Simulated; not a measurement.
# I2Tm2O2, PBE: a self-consistent calculation at fixed positions

Program: an electronic-structure code (development build), plane waves with its own PAW datasets. The cell is disordered. It was generated, and needn't be a real material.

## Input

Lengths are in Å, energies in eV and positions fractional. Keys for the starting density, mixing and convergence are left out.

```yaml
crystal:
  lattice:
    - [5.250422, 0.099256, -0.42861]
    - [-0.991918, 5.518389, -0.133666]
    - [-0.304844, 0.236719, 5.159725]
  atoms:
    - { symbol: I, position: [0.603872, 0.338496, 0.044135] }
    - { symbol: I, position: [0.558217, 0.774274, 0.311691] }
    - { symbol: Tm, position: [0.055471, 0.006036, 0.060775] }
    - { symbol: Tm, position: [0.137357, 0.529822, 0.661388] }
    - { symbol: O, position: [0.055013, 0.491094, 0.151769] }
    - { symbol: O, position: [0.57378, 0.910928, 0.757472] }
kpoints:
  mp_grid: { grid: [4, 3, 4], shift: [0.0, 0.5, 0.0] }
magnetization:
  spin_polarized: false
scf:
  occupations: { method: fermi_dirac }
  lower_state_search: "off"
hamiltonian:
  pseudopotentials: { kind: paw }
  xc: pbe
basis:
  ecutwfc: 420
```

## Result

- Free energy: -41983.0044 eV per cell, -6997.1674 eV per atom (its zero depends on the PAW datasets)
- Energy extrapolated to zero smearing: -41982.6049 eV per cell
- Valence electrons: 92
- k-points at the start of the run: 26
- Spin: not polarised

Electrons near each atom are the smooth valence density's integral over a sphere (radii in Å: I 1.40, Tm 1.40, O 0.95). The spheres may overlap, only waves up to 11 Å⁻¹ are summed, and the values aren't ionic charges.

| Atom | Electrons |
|---|---|
| I 1 | 15.12 |
| I 2 | 15.09 |
| Tm 3 | 20.76 |
| Tm 4 | 20.74 |
| O 5 | 5.52 |
| O 6 | 5.40 |

Long-wave Fourier components of the smooth valence density, as its integral over the cell times exp(-iG·r), in electrons:

| h k l | d, Å | Re | Im |
|---|---|---|---|
| 0 1 0 | 5.540 | -5.89 | 7.59 |
| 1 0 0 | 5.156 | 7.22 | -7.58 |
| 0 0 1 | 5.124 | 19.5 | -6.33 |
| 1 -1 0 | 4.100 | -2.98 | 12.1 |
| 1 0 -1 | 3.909 | -4.50 | -2.10 |
| 0 1 1 | 3.781 | 18.3 | -29.5 |
| 0 1 -1 | 3.742 | 13.8 | -3.86 |
| 1 1 0 | 3.516 | 2.67 | 3.69 |
| 1 0 1 | 3.410 | 17.6 | 12.8 |
| 1 -1 -1 | 3.398 | 23.7 | -5.92 |
| 1 -1 1 | 3.035 | 10.2 | -38.8 |
| 1 1 -1 | 3.023 | 45.6 | 5.71 |
| 1 1 1 | 2.789 | 6.13 | -15.9 |
| 0 2 0 | 2.770 | 22.1 | 8.76 |

This state isn't known to be the ground state.
